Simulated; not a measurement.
# F5SFeMg, r2SCAN +U: a self-consistent calculation at fixed positions

Program: an electronic-structure code (development build), plane waves with its own PAW datasets. The cell is a crystal's, with a point defect. It was generated, and needn't be a real material.

## Input

Lengths are in Å, energies in eV and positions fractional. Keys for the starting density, mixing and convergence are left out.

```yaml
crystal:
  lattice:
    - [5.194314, 0.072364, -0.032647]
    - [-2.534488, 4.505295, -0.132145]
    - [-2.605306, 1.325151, 4.640164]
  atoms:
    - { symbol: F, position: [0.420827, 0.991359, 0.254935] }
    - { symbol: F, position: [0.009574, 0.18759, 0.236325] }
    - { symbol: F, position: [0.808312, 0.583557, 0.240316] }
    - { symbol: F, position: [0.590652, 0.028293, 0.751816] }
    - { symbol: S, position: [0.985765, 0.807683, 0.757025] }
    - { symbol: F, position: [0.184623, 0.421316, 0.744792] }
    - { symbol: Fe, position: [0.500077, 0.494431, 0.500386] }
    - { symbol: Mg, position: [0.001168, 0.988219, 0.998607] }
  symmetry: { detect: false, time_reversal: true }
kpoints:
  mp_grid: { grid: [4, 4, 4], shift: [0.5, 0.0, 0.5] }
magnetization:
  spin_polarized: true
scf:
  occupations: { method: cold, width: 0.0113 }
  lower_state_search: "off"
hamiltonian:
  pseudopotentials: { kind: paw }
  xc: r2scan
  hubbard:
    projectors: all-electron-ortho-atomic
    sites: [{ species: Fe, l: d, u_eff: 6.87 }]
total_charge: -1
basis:
  ecutwfc: 500
```

## Result

- Free energy: -11359.5437 eV per cell, -1419.9430 eV per atom (its zero depends on the PAW datasets)
- Energy extrapolated to zero smearing: -11359.5437 eV per cell
- Valence electrons: 68
- k-points at the start of the run: 32
- Spin: collinear
- Total spin moment of the cell: about 2.0 μB

Electrons near each atom are the smooth valence density's integral over a sphere (radii in Å: F 0.96, S 1.32, Fe 1.40, Mg 1.40). The spheres may overlap, only waves up to 11 Å⁻¹ are summed, and the values aren't ionic charges. The spin moments are the program's own, from other spheres that don't overlap.

| Atom | Electrons | Spin moment, μB |
|---|---|---|
| F 1 | 6.73 | -0.05 |
| F 2 | 6.72 | -0.11 |
| F 3 | 6.71 | -0.09 |
| F 4 | 6.72 | -0.11 |
| S 5 | 5.25 | -0.65 |
| F 6 | 6.69 | -0.12 |
| Fe 7 | 14.64 | 3.69 |
| Mg 8 | 10.58 | -0.01 |

Eigenvalues of the Hubbard occupation matrices (spin up; spin down):

- Fe 7 3d: 0.99 0.99 1.00 1.00 1.00; 0.01 0.01 0.04 0.06 1.00

Long-wave Fourier components of the smooth valence density, as its integral over the cell times exp(-iG·r), in electrons:

| h k l | d, Å | Re | Im |
|---|---|---|---|
| 0 0 1 | 4.666 | -4.20 | -2.20 |
| 0 1 0 | 4.397 | 0.43 | -2.60 |
| 1 0 0 | 4.282 | -0.82 | 0.55 |
| 1 -1 -1 | 4.217 | 4.11 | 1.09 |
| 1 0 -1 | 3.897 | 16.8 | 2.58 |
| 1 -1 0 | 3.796 | 14.7 | 0.97 |
| 0 1 1 | 3.697 | 18.5 | -0.44 |
| 0 1 -1 | 2.861 | 18.6 | 2.16 |
| 1 -1 -2 | 2.722 | 21.7 | -2.76 |
| 1 0 1 | 2.721 | 21.8 | -2.23 |
| 1 1 0 | 2.643 | 3.11 | -1.54 |
| 2 -1 -1 | 2.596 | 5.76 | 0.49 |
| 1 -2 -1 | 2.582 | 6.25 | -3.36 |
| 1 0 -2 | 2.432 | -5.57 | 0.78 |

This state isn't known to be the ground state.
